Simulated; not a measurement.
# Er2Ag2, PBE: a self-consistent calculation at fixed positions

Program: an electronic-structure code (development build), plane waves with its own PAW datasets. The cell is a known structure type with other elements put in, then strained and with its atoms displaced. It was generated, and needn't be a real material.

## Input

Lengths are in Å, energies in eV and positions fractional. Keys for the starting density, mixing and convergence are left out.

```yaml
crystal:
  lattice:
    - [3.982237, -0.004042, 0.054707]
    - [1.996825, -5.709546, 0.005367]
    - [-0.062741, -0.017862, -4.515305]
  atoms:
    - { symbol: Er, position: [0.116823, 0.756422, 0.726214] }
    - { symbol: Er, position: [0.827809, 0.32245, 0.245124] }
    - { symbol: Ag, position: [0.385992, 0.135623, 0.767327] }
    - { symbol: Ag, position: [0.557248, 0.881538, 0.196364] }
kpoints:
  mp_grid: { grid: [5, 3, 4], shift: [0.0, 0.5, 0.0] }
magnetization:
  spin_polarized: false
scf:
  occupations: { method: fermi_dirac }
  lower_state_search: "off"
hamiltonian:
  pseudopotentials: { kind: paw }
  xc: pbe
basis:
  ecutwfc: 420
```

## Result

- Free energy: -39354.1581 eV per cell, -9838.5395 eV per atom (its zero depends on the PAW datasets)
- Energy extrapolated to zero smearing: -39353.5790 eV per cell
- Valence electrons: 82
- k-points at the start of the run: 31
- Spin: not polarised

Electrons near each atom are the smooth valence density's integral over a sphere (radii in Å: Er 1.40, Ag 1.40). The spheres may overlap, only waves up to 11 Å⁻¹ are summed, and the values aren't ionic charges.

| Atom | Electrons |
|---|---|
| Er 1 | 19.98 |
| Er 2 | 19.93 |
| Ag 3 | 18.27 |
| Ag 4 | 18.27 |

Long-wave Fourier components of the smooth valence density, as its integral over the cell times exp(-iG·r), in electrons:

| h k l | d, Å | Re | Im |
|---|---|---|---|
| 0 1 0 | 5.707 | 15.8 | 0.68 |
| 0 0 1 | 4.514 | 4.81 | 0.61 |
| 1 1 0 | 3.762 | -6.65 | -5.07 |
| 1 0 0 | 3.756 | -4.52 | -0.91 |
| 0 1 1 | 3.554 | -6.56 | 6.32 |
| 0 1 -1 | 3.527 | 14.7 | -7.92 |
| 1 0 -1 | 2.929 | -40.6 | -3.07 |
| 1 1 -1 | 2.924 | 21.4 | -3.37 |
| 1 1 1 | 2.857 | -33.5 | -3.04 |
| 0 2 0 | 2.854 | -23.4 | 12.4 |
| 1 0 1 | 2.848 | 27.6 | 7.68 |
| 1 2 0 | 2.754 | -34.5 | 6.84 |
| 1 -1 0 | 2.748 | -27.8 | -11.4 |
| 0 2 1 | 2.421 | 30.6 | -4.33 |

This state isn't known to be the ground state.
